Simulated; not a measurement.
# H2S, a composed functional: a self-consistent calculation at fixed positions

Program: an electronic-structure code (development build), plane waves with its own PAW datasets. The cell is strained, with displaced atoms. It was generated, and needn't be a real material.

## Input

Lengths are in Å, energies in eV and positions fractional. Keys for the starting density, mixing and convergence are left out.

```yaml
crystal:
  lattice:
    - [0.066667, 2.821224, 2.81468]
    - [2.784576, 0.063534, 2.817814]
    - [2.805124, 2.844905, 0.042986]
  atoms:
    - { symbol: H, position: [0.221139, 0.187725, 0.298065] }
    - { symbol: H, position: [0.704094, 0.772848, 0.798914] }
    - { symbol: S, position: [0.992511, 0.019162, 0.005811] }
kpoints:
  mp_grid: { grid: [6, 6, 6], shift: [0.0, 0.0, 0.5] }
magnetization:
  spin_polarized: false
scf:
  occupations: { method: fermi_dirac }
  lower_state_search: "off"
hamiltonian:
  pseudopotentials: { kind: paw }
  xc: { exchange: rpbe, correlation: none }
basis:
  ecutwfc: 420
```

## Result

- Free energy: -915.2856 eV per cell, -305.0952 eV per atom (its zero depends on the PAW datasets)
- Energy extrapolated to zero smearing: -915.2742 eV per cell
- Valence electrons: 8
- k-points at the start of the run: 108
- Spin: not polarised

Electrons near each atom are the smooth valence density's integral over a sphere (radii in Å: H 0.66, S 1.32). The spheres may overlap, only waves up to 11 Å⁻¹ are summed, and the values aren't ionic charges.

| Atom | Electrons |
|---|---|
| H 1 | 0.43 |
| H 2 | 0.43 |
| S 3 | 4.84 |

Long-wave Fourier components of the smooth valence density, as the integral over the cell of the density times exp(-iG·r), in electrons:

| h k l | d, Å | Re | Im |
|---|---|---|---|
| 1 1 1 | 3.283 | 2.63 | -0.34 |
| 0 0 1 | 3.217 | 2.81 | -0.10 |
| 0 1 0 | 3.185 | 3.03 | -0.29 |
| 1 0 0 | 3.180 | 2.70 | 0.10 |
| 1 0 1 | 2.800 | 1.17 | 0.10 |
| 1 1 0 | 2.794 | 1.22 | -0.58 |
| 0 1 1 | 2.760 | 1.14 | -0.15 |
| 1 1 2 | 1.997 | 1.37 | -0.28 |
| 2 1 1 | 1.992 | 1.34 | 0.18 |
| 1 2 1 | 1.980 | 1.24 | -0.02 |
| 0 1 -1 | 1.964 | 1.22 | 0.24 |
| 1 0 -1 | 1.948 | 1.18 | 0.42 |
| 1 -1 0 | 1.936 | 1.20 | 0.17 |
| 2 1 2 | 1.710 | 0.36 | 0.00 |

This state isn't known to be the ground state.
